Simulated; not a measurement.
# BaSnAg2Se4, r2SCAN: a self-consistent calculation at fixed positions

Program: an electronic-structure code (development build), plane waves with its own PAW datasets. The cell is strained, with displaced atoms. It was generated, and needn't be a real material.

## Input

Lengths are in Å, energies in eV and positions fractional. Keys for the starting density, mixing and convergence are left out.

```yaml
crystal:
  lattice:
    - [-3.664657, 3.840636, 4.145672]
    - [3.57, -3.724976, 3.960856]
    - [3.619089, 3.681741, -4.041639]
  atoms:
    - { symbol: Ba, position: [0.973496, 0.993799, 0.992543] }
    - { symbol: Sn, position: [0.468651, 0.468574, 0.985822] }
    - { symbol: Ag, position: [0.670436, 0.19783, 0.498148] }
    - { symbol: Ag, position: [0.323432, 0.811221, 0.498407] }
    - { symbol: Se, position: [0.517195, 0.549508, 0.38929] }
    - { symbol: Se, position: [0.117151, 0.105207, 0.59482] }
    - { symbol: Se, position: [0.506889, 0.900071, 0.026799] }
    - { symbol: Se, position: [0.838536, 0.442089, 0.962593] }
kpoints:
  mp_grid: { grid: [3, 4, 4], shift: [0.5, 0.0, 0.5] }
magnetization:
  spin_polarized: false
scf:
  occupations: { method: fermi_dirac }
  lower_state_search: "off"
hamiltonian:
  pseudopotentials: { kind: paw }
  xc: r2scan
basis:
  ecutwfc: 500
```

## Result

- Free energy: -49129.8665 eV per cell, -6141.2333 eV per atom (its zero depends on the PAW datasets)
- Energy extrapolated to zero smearing: -49129.8662 eV per cell
- Valence electrons: 126
- k-points at the start of the run: 24
- Spin: not polarised

Electrons near each atom are the smooth valence density's integral over a sphere (radii in Å: Ba 1.40, Sn 1.40, Ag 1.40, Se 1.40). The spheres may overlap, only waves up to 11 Å⁻¹ are summed, and the values aren't ionic charges.

| Atom | Electrons |
|---|---|
| Ba 1 | 7.32 |
| Sn 2 | 12.40 |
| Ag 3 | 18.11 |
| Ag 4 | 18.05 |
| Se 5 | 15.25 |
| Se 6 | 15.14 |
| Se 7 | 15.10 |
| Se 8 | 15.13 |

Long-wave Fourier components of the smooth valence density, as the integral over the cell of the density times exp(-iG·r), in electrons:

| h k l | d, Å | Re | Im |
|---|---|---|---|
| 1 0 0 | 5.590 | -30.2 | 3.28 |
| 1 0 -1 | 5.438 | 2.57 | -0.30 |
| 0 1 -1 | 5.437 | -26.7 | -3.53 |
| 0 1 0 | 5.317 | 3.09 | -3.34 |
| 1 -1 0 | 5.226 | -9.26 | 1.30 |
| 0 0 1 | 5.166 | -9.99 | 0.76 |
| 1 1 -1 | 4.051 | -34.6 | 4.45 |
| 1 -1 1 | 3.760 | 9.36 | 0.99 |
| 1 -1 -1 | 3.594 | -1.21 | 1.24 |
| 2 0 -1 | 3.259 | 21.7 | 34.2 |
| 1 1 0 | 3.192 | 29.9 | -29.4 |
| 1 1 -2 | 3.183 | 24.2 | -29.6 |
| 0 2 -1 | 3.148 | 31.8 | 36.1 |
| 2 -1 0 | 3.133 | 16.2 | -27.4 |

This state isn't known to be the ground state.
